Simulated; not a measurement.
# Li2S2H2Sn, PBE: a self-consistent calculation at fixed positions

Program: an electronic-structure code (development build), plane waves with its own PAW datasets. The cell is a crystal's, with a point defect. It was generated, and needn't be a real material.

## Input

Lengths are in Å, energies in eV and positions fractional. Keys for the starting density, mixing and convergence are left out.

```yaml
crystal:
  lattice:
    - [-6.795908, 0.037919, 0.091502]
    - [-0.023678, -3.257226, 3.156257]
    - [-0.058281, 3.216947, 3.11522]
  atoms:
    - { symbol: Li, position: [0.503524, 0.492564, 0.499537] }
    - { symbol: Li, position: [0.001984, 0.490216, 0.496677] }
    - { symbol: S, position: [0.244353, 0.476258, 0.996582] }
    - { symbol: S, position: [0.74686, 0.991449, 0.463847] }
    - { symbol: H, position: [0.745454, 0.993945, 0.12861] }
    - { symbol: H, position: [0.254373, 0.12021, 0.973334] }
    - { symbol: Sn, position: [0.522235, 0.966286, 0.003342] }
kpoints:
  mp_grid: { grid: [3, 4, 4], shift: [0.0, 0.5, 0.0] }
magnetization:
  spin_polarized: false
scf:
  occupations: { method: fermi_dirac }
  lower_state_search: "off"
hamiltonian:
  pseudopotentials: { kind: paw }
  xc: pbe
basis:
  ecutwfc: 420
```

## Result

- Free energy: -8269.0499 eV per cell, -1181.2928 eV per atom (its zero depends on the PAW datasets)
- Energy extrapolated to zero smearing: -8269.0077 eV per cell
- Valence electrons: 34
- k-points at the start of the run: 24
- Spin: not polarised

Electrons near each atom are the smooth valence density's integral over a sphere (radii in Å: Li 1.40, S 1.32, H 0.66, Sn 1.40). The spheres may overlap, only waves up to 11 Å⁻¹ are summed, and the values aren't ionic charges.

| Atom | Electrons |
|---|---|
| Li 1 | 2.45 |
| Li 2 | 2.32 |
| S 3 | 5.27 |
| S 4 | 5.40 |
| H 5 | 0.79 |
| H 6 | 0.63 |
| Sn 7 | 12.42 |

Long-wave Fourier components of the smooth valence density, as its integral over the cell times exp(-iG·r), in electrons:

| h k l | d, Å | Re | Im |
|---|---|---|---|
| 1 0 0 | 6.794 | -12.1 | 1.73 |
| 0 1 0 | 4.533 | 7.49 | 1.11 |
| 0 0 1 | 4.475 | 7.83 | -1.55 |
| 1 1 0 | 3.791 | -11.1 | 6.69 |
| 1 0 1 | 3.784 | -7.84 | -5.85 |
| 1 -1 0 | 3.751 | -7.98 | 10.7 |
| 1 0 -1 | 3.692 | -10.7 | -6.05 |
| 2 0 0 | 3.397 | 4.70 | -3.00 |
| 0 1 -1 | 3.237 | 7.14 | 2.28 |
| 0 1 1 | 3.135 | 7.47 | -0.28 |
| 1 -1 1 | 2.935 | -5.79 | 3.02 |
| 1 1 -1 | 2.909 | -9.61 | -0.72 |
| 1 1 1 | 2.876 | -7.55 | -0.29 |
| 1 -1 -1 | 2.818 | -7.69 | 2.40 |

This state isn't known to be the ground state.
